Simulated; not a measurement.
# I5Si2, PBE: a self-consistent calculation at fixed positions

Program: an electronic-structure code (development build), plane waves with its own PAW datasets. The cell is a crystal's, with a point defect. It was generated, and needn't be a real material.

## Input

Lengths are in Å, energies in eV and positions fractional. Keys for the starting density, mixing and convergence are left out.

```yaml
crystal:
  lattice:
    - [7.148088, -0.14654, 0.018151]
    - [-3.700951, 6.342026, -0.115299]
    - [-3.597532, 2.035723, 7.359457]
  atoms:
    - { symbol: I, position: [0.401082, 0.239924, 0.244697] }
    - { symbol: I, position: [0.758474, 0.904127, 0.256174] }
    - { symbol: I, position: [0.100839, 0.594651, 0.267175] }
    - { symbol: I, position: [0.590362, 0.754835, 0.751346] }
    - { symbol: I, position: [0.239653, 0.088864, 0.745794] }
    - { symbol: Si, position: [0.047329, 0.940565, 0.163343] }
    - { symbol: Si, position: [0.958695, 0.052115, 0.844903] }
kpoints:
  mp_grid: { grid: [3, 3, 3], shift: [0.5, 0.5, 0.5] }
magnetization:
  spin_polarized: false
scf:
  occupations: { method: fermi_dirac }
  lower_state_search: "off"
hamiltonian:
  pseudopotentials: { kind: paw }
  xc: pbe
basis:
  ecutwfc: 420
```

## Result

- Free energy: -38837.0235 eV per cell, -5548.1462 eV per atom (its zero depends on the PAW datasets)
- Energy extrapolated to zero smearing: -38836.9567 eV per cell
- Valence electrons: 93
- k-points at the start of the run: 14
- Spin: not polarised

Electrons near each atom are the smooth valence density's integral over a sphere (radii in Å: I 1.40, Si 1.40). The spheres may overlap, only waves up to 11 Å⁻¹ are summed, and the values aren't ionic charges.

| Atom | Electrons |
|---|---|
| I 1 | 15.15 |
| I 2 | 15.15 |
| I 3 | 15.10 |
| I 4 | 15.11 |
| I 5 | 15.15 |
| Si 6 | 3.63 |
| Si 7 | 3.42 |

Long-wave Fourier components of the smooth valence density, as its integral over the cell times exp(-iG·r), in electrons:

| h k l | d, Å | Re | Im |
|---|---|---|---|
| 0 0 1 | 7.401 | 1.46 | -15.3 |
| 0 1 0 | 6.081 | 19.1 | 8.96 |
| 1 -1 -1 | 6.043 | 7.54 | -14.6 |
| 1 0 0 | 5.862 | -5.30 | -9.31 |
| 1 -1 0 | 5.540 | 21.9 | 0.26 |
| 0 1 1 | 5.377 | -0.28 | 10.2 |
| 1 0 -1 | 5.375 | -1.91 | 12.1 |
| 0 1 -1 | 4.226 | 5.79 | -11.6 |
| 1 -1 -2 | 4.127 | -12.7 | 2.45 |
| 1 0 1 | 4.079 | 3.03 | -9.84 |
| 0 0 2 | 3.700 | -59.7 | 2.28 |
| 1 -2 -1 | 3.670 | -23.6 | 9.69 |
| 1 -1 1 | 3.668 | 0.15 | 10.8 |
| 1 0 -2 | 3.612 | 8.79 | 4.73 |

This state isn't known to be the ground state.
